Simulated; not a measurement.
# Li4C2O6, PBE: a self-consistent calculation at fixed positions

Program: an electronic-structure code (development build), plane waves with its own PAW datasets. The cell matches entry 9009642 of the Crystallography Open Database, at 1.017 times its volume per atom.

## Input

Lengths are in Å, energies in eV and positions fractional. Keys for the starting density, mixing and convergence are left out.

```yaml
crystal:
  lattice:
    - [4.199819, 2.500752, 0.0]
    - [4.199819, -2.500752, 0.0]
    - [2.59864, 0.0, -5.655825]
  atoms:
    - { symbol: Li, position: [0.6398, 0.7512, 0.1688] }
    - { symbol: Li, position: [0.2488, 0.3602, 0.3312] }
    - { symbol: Li, position: [0.3602, 0.2488, 0.8312] }
    - { symbol: Li, position: [0.7512, 0.6398, 0.6688] }
    - { symbol: C, position: [0.0676, 0.9324, 0.75] }
    - { symbol: C, position: [0.9324, 0.0676, 0.25] }
    - { symbol: O, position: [0.3231, 0.6769, 0.75] }
    - { symbol: O, position: [0.6769, 0.3231, 0.25] }
    - { symbol: O, position: [0.0834, 0.2102, 0.6864] }
    - { symbol: O, position: [0.7898, 0.9166, 0.8136] }
    - { symbol: O, position: [0.9166, 0.7898, 0.3136] }
    - { symbol: O, position: [0.2102, 0.0834, 0.1864] }
kpoints:
  mp_grid: { grid: [4, 4, 3], shift: [0.5, 0.5, 0.5] }
magnetization:
  spin_polarized: false
scf:
  occupations: { method: fermi_dirac }
  lower_state_search: "off"
hamiltonian:
  pseudopotentials: { kind: paw }
  xc: pbe
basis:
  ecutwfc: 420
```

## Result

- Free energy: -4733.3978 eV per cell, -394.4498 eV per atom (its zero depends on the PAW datasets)
- Energy extrapolated to zero smearing: -4733.3978 eV per cell
- Valence electrons: 56
- k-points at the start of the run: 16
- Spin: not polarised

Electrons near each atom are the smooth valence density's integral over a sphere (radii in Å: Li 1.40, C 1.06, O 0.95). The spheres may overlap, only waves up to 11 Å⁻¹ are summed, and the values aren't ionic charges.

| Atom | Electrons |
|---|---|
| Li 1 | 3.59 |
| Li 2 | 3.59 |
| Li 3 | 3.59 |
| Li 4 | 3.59 |
| C 5 | 5.87 |
| C 6 | 5.87 |
| O 7 | 5.99 |
| O 8 | 5.99 |
| O 9 | 5.97 |
| O 10 | 5.97 |
| O 11 | 5.97 |
| O 12 | 5.97 |

Long-wave Fourier components of the smooth valence density, as its integral over the cell times exp(-iG·r), in electrons:

| h k l | d, Å | Re | Im |
|---|---|---|---|
| 0 1 0 | 4.183 | 9.05 | 0.00 |
| 1 0 0 | 4.183 | 9.05 | 0.00 |
| 1 1 0 | 3.816 | 3.02 | 0.00 |
| 0 1 1 | 3.805 | -2.16 | 0.00 |
| 1 0 1 | 3.805 | 2.16 | 0.00 |
| 0 1 -1 | 3.046 | 8.46 | 0.00 |
| 1 0 -1 | 3.046 | -8.46 | 0.00 |
| 1 1 2 | 2.932 | -22.8 | 0.00 |
| 0 0 2 | 2.828 | -28.4 | 0.00 |
| 0 1 2 | 2.640 | -8.04 | 0.00 |
| 1 0 2 | 2.640 | -8.04 | 0.00 |
| 1 -1 0 | 2.501 | 13.4 | 0.00 |
| 1 2 1 | 2.442 | -14.7 | 0.00 |
| 2 1 1 | 2.442 | 14.7 | 0.00 |

This state isn't known to be the ground state.
